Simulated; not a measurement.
# Ca4Ag2As4, a composed functional: a self-consistent calculation at fixed positions

Program: an electronic-structure code (development build), plane waves with its own PAW datasets. The cell is a slab in vacuum. It was generated, and needn't be a real material.

## Input

Lengths are in Å, energies in eV and positions fractional. Keys for the starting density, mixing and convergence are left out.

```yaml
crystal:
  lattice:
    - [4.216425, 0.0, 0.0]
    - [-2.09031, 8.05403, 0.0]
    - [0.0, 0.0, 19.291549]
  atoms:
    - { symbol: Ca, position: [0.714028, 0.387988, 0.210155] }
    - { symbol: Ca, position: [0.293764, 0.603692, 0.02825] }
    - { symbol: Ca, position: [0.553537, 0.059091, 0.337421] }
    - { symbol: Ca, position: [0.464236, 0.919337, 0.157932] }
    - { symbol: Ag, position: [0.876628, 0.801192, 0.272517] }
    - { symbol: Ag, position: [0.095693, 0.195414, 0.10069] }
    - { symbol: As, position: [0.913489, 0.862259, 0.0459] }
    - { symbol: As, position: [0.057187, 0.117584, 0.23077] }
    - { symbol: As, position: [0.661275, 0.342712, 0.052698] }
    - { symbol: As, position: [0.349279, 0.630764, 0.237882] }
kpoints:
  mp_grid: { grid: [5, 3, 1], shift: [0.5, 0.5, 0.0] }
magnetization:
  spin_polarized: false
scf:
  occupations: { method: fermi_dirac }
  lower_state_search: "off"
hamiltonian:
  pseudopotentials: { kind: paw }
  xc:
    exchange: { pbe: { weight: 1.0, kappa: 0.966, mu: 0.1357 } }
    correlation: pbesol
basis:
  ecutwfc: 420
```

## Result

- Free energy: -41543.4938 eV per cell, -4154.3494 eV per atom (its zero depends on the PAW datasets)
- Energy extrapolated to zero smearing: -41543.3798 eV per cell
- Valence electrons: 138
- k-points at the start of the run: 8
- Spin: not polarised

Electrons near each atom are the smooth valence density's integral over a sphere (radii in Å: Ca 1.40, Ag 1.40, As 1.40). The spheres may overlap, only waves up to 11 Å⁻¹ are summed, and the values aren't ionic charges.

| Atom | Electrons |
|---|---|
| Ca 1 | 8.45 |
| Ca 2 | 8.39 |
| Ca 3 | 8.38 |
| Ca 4 | 8.52 |
| Ag 5 | 18.15 |
| Ag 6 | 18.12 |
| As 7 | 13.88 |
| As 8 | 14.15 |
| As 9 | 13.97 |
| As 10 | 14.11 |

Long-wave Fourier components of the smooth valence density, as its integral over the cell times exp(-iG·r), in electrons:

| h k l | d, Å | Re | Im |
|---|---|---|---|
| 0 0 1 | 19.291 | 56.1 | -96.1 |
| 0 0 2 | 9.646 | -24.3 | -42.6 |
| 0 1 0 | 8.054 | 16.0 | 0.78 |
| 0 1 1 | 7.432 | 0.95 | -24.7 |
| 0 1 -1 | 7.432 | -5.65 | 6.13 |
| 0 0 3 | 6.431 | 11.6 | 3.71 |
| 0 1 2 | 6.182 | -26.0 | -12.1 |
| 0 1 -2 | 6.182 | 6.67 | -12.8 |
| 0 1 3 | 5.025 | -24.6 | 10.6 |
| 0 1 -3 | 5.025 | 24.2 | 16.7 |
| 0 0 4 | 4.823 | 32.4 | -31.3 |
| 0 1 4 | 4.138 | -12.0 | 19.9 |
| 0 1 -4 | 4.138 | -14.8 | 32.2 |
| 1 0 0 | 4.081 | 14.6 | 5.27 |

This state isn't known to be the ground state.
